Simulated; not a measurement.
# Ni2Sb2Dy2, PBE: a self-consistent calculation at fixed positions

Program: an electronic-structure code (development build), plane waves with its own PAW datasets. The cell matches entry 1524279 of the Crystallography Open Database, at 1.014 times its volume per atom.

## Input

Lengths are in Å, energies in eV and positions fractional. Keys for the starting density, mixing and convergence are left out.

```yaml
crystal:
  lattice:
    - [0.0, 3.16912722, 3.16912722]
    - [3.16912722, 0.0, 3.16912722]
    - [6.33825444, 6.33825444, 0.0]
  atoms:
    - { symbol: Ni, position: [0.25, 0.25, 0.125], spin: 2.0 }
    - { symbol: Ni, position: [0.25, 0.25, 0.625], spin: 2.0 }
    - { symbol: Sb, position: [0.0, 0.0, 0.0] }
    - { symbol: Sb, position: [0.0, 0.0, 0.5] }
    - { symbol: Dy, position: [0.5, 0.5, 0.25], spin: 5.0 }
    - { symbol: Dy, position: [0.5, 0.5, 0.75], spin: 5.0 }
kpoints:
  mp_grid: { grid: [5, 5, 3], shift: [0.0, 0.0, 0.0] }
magnetization:
  spin_polarized: true
scf:
  occupations: { method: fermi_dirac }
hamiltonian:
  pseudopotentials: { kind: paw }
  xc: pbe
basis:
  ecutwfc: 420
```

## Result

- Free energy: -45864.1426 eV per cell, -7644.0238 eV per atom (its zero depends on the PAW datasets)
- Energy extrapolated to zero smearing: -45863.9607 eV per cell
- Valence electrons: 106
- k-points at the start of the run: 38 (the crystal's symmetry wasn't imposed)
- Spin: collinear
- Total spin moment of the cell: about 9.8 μB

Electrons near each atom are the smooth valence density's integral over a sphere (radii in Å: Ni 1.38, Sb 1.40, Dy 1.40). The spheres may overlap, only waves up to 11 Å⁻¹ are summed, and the values aren't ionic charges. The spin moments are the program's own, from other spheres that don't overlap.

| Atom | Electrons | Spin moment, μB |
|---|---|---|
| Ni 1 | 17.80 | 0.06 |
| Ni 2 | 17.79 | 0.05 |
| Sb 3 | 13.28 | -0.01 |
| Sb 4 | 13.28 | -0.01 |
| Dy 5 | 17.94 | 4.76 |
| Dy 6 | 17.94 | 4.76 |

Long-wave Fourier components of the smooth valence density, as its integral over the cell times exp(-iG·r), in electrons:

| h k l | d, Å | Re | Im |
|---|---|---|---|
| 0 0 2 | 3.659 | -7.91 | -29.7 |
| 0 1 0 | 3.659 | -7.91 | -29.7 |
| 1 0 0 | 3.659 | -7.91 | -29.7 |
| 1 1 2 | 3.659 | -7.91 | 29.7 |
| 0 1 2 | 3.169 | 16.7 | 0.00 |
| 1 0 2 | 3.169 | 16.7 | 0.00 |
| 1 1 0 | 3.169 | 16.7 | 0.00 |
| 0 1 -2 | 2.241 | 55.6 | 0.00 |
| 1 0 -2 | 2.241 | 55.6 | 0.00 |
| 1 1 4 | 2.241 | 55.6 | 0.00 |
| 1 2 2 | 2.241 | 55.6 | 0.00 |
| 1 -1 0 | 2.241 | 55.6 | 0.00 |
| 2 1 2 | 2.241 | 55.6 | 0.00 |
| 0 1 4 | 1.911 | -5.18 | 20.0 |

This state isn't known to be the ground state. An open f shell has many self-consistent states, and a run often ends in a higher one.
